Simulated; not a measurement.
# NaFeO2, HSE06: a self-consistent calculation at fixed positions

Program: an electronic-structure code (development build), plane waves with its own PAW datasets. The cell is strained, with displaced atoms. It was generated, and needn't be a real material.

## Input

Lengths are in Å, energies in eV and positions fractional. Keys for the starting density, mixing and convergence are left out.

```yaml
crystal:
  lattice:
    - [0.834001, -3.017411, -0.011633]
    - [0.002307, 1.617669, -2.666599]
    - [4.835784, 3.003435, -0.001859]
  atoms:
    - { symbol: Na, position: [0.995731, 0.983936, 0.003582] }
    - { symbol: Fe, position: [0.469057, 0.474514, 0.483874], spin: 4.0 }
    - { symbol: O, position: [0.230377, 0.776235, 0.650198] }
    - { symbol: O, position: [0.781537, 0.228051, 0.324332] }
kpoints:
  mp_grid: { grid: [7, 7, 4], shift: [0, 0, 0] }
magnetization:
  spin_polarized: true
scf:
  occupations: { method: fermi_dirac }
hamiltonian:
  pseudopotentials: { kind: paw }
  xc: hse06
basis:
  ecutwfc: 420
```

## Result

- Free energy: -7101.2279 eV per cell, -1775.3070 eV per atom (its zero depends on the PAW datasets)
- Energy extrapolated to zero smearing: -7101.2279 eV per cell
- Valence electrons: 37
- k-points at the start of the run: 99
- Spin: collinear
- Total spin moment of the cell: about 5.0 μB

Electrons near each atom are the smooth valence density's integral over a sphere (radii in Å: Na 1.40, Fe 1.40, O 0.95). The spheres may overlap, only waves up to 11 Å⁻¹ are summed, and the values aren't ionic charges. The spin moments are the program's own, from other spheres that don't overlap.

| Atom | Electrons | Spin moment, μB |
|---|---|---|
| Na 1 | 8.33 | 0.00 |
| Fe 2 | 15.93 | 3.96 |
| O 3 | 5.76 | 0.31 |
| O 4 | 5.79 | 0.29 |

Long-wave Fourier components of the smooth valence density, as its integral over the cell times exp(-iG·r), in electrons:

| h k l | d, Å | Re | Im |
|---|---|---|---|
| 0 0 1 | 5.389 | -11.8 | -2.04 |
| 0 0 2 | 2.695 | 12.7 | 1.19 |
| 1 0 0 | 2.675 | -2.51 | -1.88 |
| 0 1 0 | 2.672 | -2.67 | -1.04 |
| 1 -1 -1 | 2.668 | -2.07 | 0.16 |
| 1 0 -1 | 2.583 | 8.84 | 2.16 |
| 0 1 1 | 2.564 | 8.51 | 2.62 |
| 1 -1 0 | 2.559 | 8.59 | 0.07 |
| 0 1 -1 | 2.253 | 20.4 | 0.74 |
| 1 -1 -2 | 2.253 | 19.9 | -2.65 |
| 1 0 1 | 2.245 | 20.0 | 2.94 |
| 1 0 -2 | 2.090 | 1.86 | -0.56 |
| 0 1 2 | 2.072 | 2.49 | -2.01 |
| 1 -1 1 | 2.068 | 1.70 | -1.42 |

This state isn't known to be the ground state. A hybrid can settle in a wrong state on a partly filled d or f shell, so these values are doubtful.
